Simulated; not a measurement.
# YbTl3, PBE: a self-consistent calculation at fixed positions

Program: an electronic-structure code (development build), plane waves with its own PAW datasets. The cell is a known structure type with other elements put in, then strained and with its atoms displaced. It was generated, and needn't be a real material.

## Input

Lengths are in Å, energies in eV and positions fractional. Keys for the starting density, mixing and convergence are left out.

```yaml
crystal:
  lattice:
    - [4.919724, -0.003966, -0.00063]
    - [-0.003966, 4.920155, 0.006484]
    - [-0.00063, 0.006484, 4.918389]
  atoms:
    - { symbol: Yb, position: [0.009855, 0.96882, 0.010953] }
    - { symbol: Tl, position: [0.983797, 0.504663, 0.472821] }
    - { symbol: Tl, position: [0.48945, 0.983345, 0.501442] }
    - { symbol: Tl, position: [0.489679, 0.471513, 0.993133] }
kpoints:
  mp_grid: { grid: [4, 4, 4], shift: [0.5, 0.0, 0.5] }
magnetization:
  spin_polarized: false
scf:
  occupations: { method: fermi_dirac }
  lower_state_search: "off"
hamiltonian:
  pseudopotentials: { kind: paw }
  xc: pbe
basis:
  ecutwfc: 420
```

## Result

- Free energy: -48128.2654 eV per cell, -12032.0664 eV per atom (its zero depends on the PAW datasets)
- Energy extrapolated to zero smearing: -48128.1911 eV per cell
- Valence electrons: 63
- k-points at the start of the run: 32
- Spin: not polarised

Electrons near each atom are the smooth valence density's integral over a sphere (radii in Å: Yb 1.40, Tl 1.40). The spheres may overlap, only waves up to 11 Å⁻¹ are summed, and the values aren't ionic charges.

| Atom | Electrons |
|---|---|
| Yb 1 | 21.95 |
| Tl 2 | 11.27 |
| Tl 3 | 11.27 |
| Tl 4 | 11.26 |

Long-wave Fourier components of the smooth valence density, as its integral over the cell times exp(-iG·r), in electrons:

| h k l | d, Å | Re | Im |
|---|---|---|---|
| 0 1 0 | 4.920 | 9.97 | 3.51 |
| 1 0 0 | 4.920 | 10.2 | -1.56 |
| 0 0 1 | 4.918 | 10.3 | -2.58 |
| 0 1 1 | 3.483 | 9.75 | 0.85 |
| 1 -1 0 | 3.482 | 9.17 | -6.19 |
| 1 0 -1 | 3.479 | 9.74 | 1.10 |
| 1 0 1 | 3.478 | 9.91 | -4.88 |
| 1 1 0 | 3.476 | 9.48 | 2.36 |
| 0 1 -1 | 3.474 | 9.07 | 1.09 |
| 1 -1 -1 | 2.845 | 35.0 | -4.45 |
| 1 1 1 | 2.841 | 34.7 | 5.46 |
| 1 -1 1 | 2.839 | 34.1 | -3.94 |
| 1 1 -1 | 2.836 | 34.6 | 5.00 |
| 0 2 0 | 2.460 | 28.9 | 8.18 |

This state isn't known to be the ground state.
